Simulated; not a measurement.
# I2O4Sr2Mg2, PBE: a self-consistent calculation at fixed positions

Program: an electronic-structure code (development build), plane waves with its own PAW datasets. The cell is a known structure type with other elements put in, then strained and with its atoms displaced. It was generated, and needn't be a real material.

## Input

Lengths are in Å, energies in eV and positions fractional. Keys for the starting density, mixing and convergence are left out.

```yaml
crystal:
  lattice:
    - [5.423682, 0.02032, -0.085415]
    - [2.688424, -6.75384, -0.201602]
    - [0.083437, -0.134689, -5.567656]
  atoms:
    - { symbol: I, position: [0.749123, 0.502745, 0.751549] }
    - { symbol: I, position: [0.267368, 0.478718, 0.253683] }
    - { symbol: O, position: [0.243276, 0.01123, 0.004969] }
    - { symbol: O, position: [0.739932, 0.001076, 0.49543] }
    - { symbol: O, position: [0.743655, 0.000803, 0.995118] }
    - { symbol: O, position: [0.25558, 0.998153, 0.487348] }
    - { symbol: Sr, position: [0.404853, 0.196674, 0.756013] }
    - { symbol: Sr, position: [0.577872, 0.814677, 0.243302] }
    - { symbol: Mg, position: [0.067001, 0.855716, 0.763499] }
    - { symbol: Mg, position: [0.918457, 0.162246, 0.242717] }
kpoints:
  mp_grid: { grid: [4, 3, 3], shift: [0.0, 0.5, 0.0] }
magnetization:
  spin_polarized: false
scf:
  occupations: { method: methfessel_paxton, width: 0.0114 }
  lower_state_search: "off"
hamiltonian:
  pseudopotentials: { kind: paw }
  xc: pbe
basis:
  ecutwfc: 420
```

## Result

- Free energy: -28238.2152 eV per cell, -2823.8215 eV per atom (its zero depends on the PAW datasets)
- Energy extrapolated to zero smearing: -28238.2151 eV per cell
- Valence electrons: 98
- k-points at the start of the run: 19
- Spin: not polarised

Electrons near each atom are the smooth valence density's integral over a sphere (radii in Å: I 1.40, O 0.95, Sr 1.40, Mg 1.40). The spheres may overlap, only waves up to 11 Å⁻¹ are summed, and the values aren't ionic charges.

| Atom | Electrons |
|---|---|
| I 1 | 15.15 |
| I 2 | 15.15 |
| O 3 | 5.59 |
| O 4 | 5.53 |
| O 5 | 5.58 |
| O 6 | 5.54 |
| Sr 7 | 8.28 |
| Sr 8 | 8.33 |
| Mg 9 | 8.90 |
| Mg 10 | 8.88 |

Long-wave Fourier components of the smooth valence density, as its integral over the cell times exp(-iG·r), in electrons:

| h k l | d, Å | Re | Im |
|---|---|---|---|
| 0 1 0 | 6.758 | 9.36 | -2.97 |
| 0 0 1 | 5.561 | 1.55 | -0.65 |
| 1 0 0 | 5.046 | 0.47 | 0.09 |
| 1 1 0 | 5.018 | 2.00 | -0.39 |
| 0 1 1 | 4.399 | -1.68 | -0.56 |
| 0 1 -1 | 4.197 | 3.80 | 0.24 |
| 1 1 1 | 3.814 | 9.75 | -0.21 |
| 1 0 1 | 3.758 | -10.6 | 2.18 |
| 1 0 -1 | 3.717 | 12.6 | -1.58 |
| 1 1 -1 | 3.642 | -8.28 | -0.38 |
| 1 -1 0 | 3.479 | 7.00 | 0.09 |
| 1 2 0 | 3.451 | 6.15 | -0.04 |
| 0 2 0 | 3.379 | 28.4 | 3.04 |
| 1 2 1 | 3.009 | -43.8 | 0.40 |

This state isn't known to be the ground state.
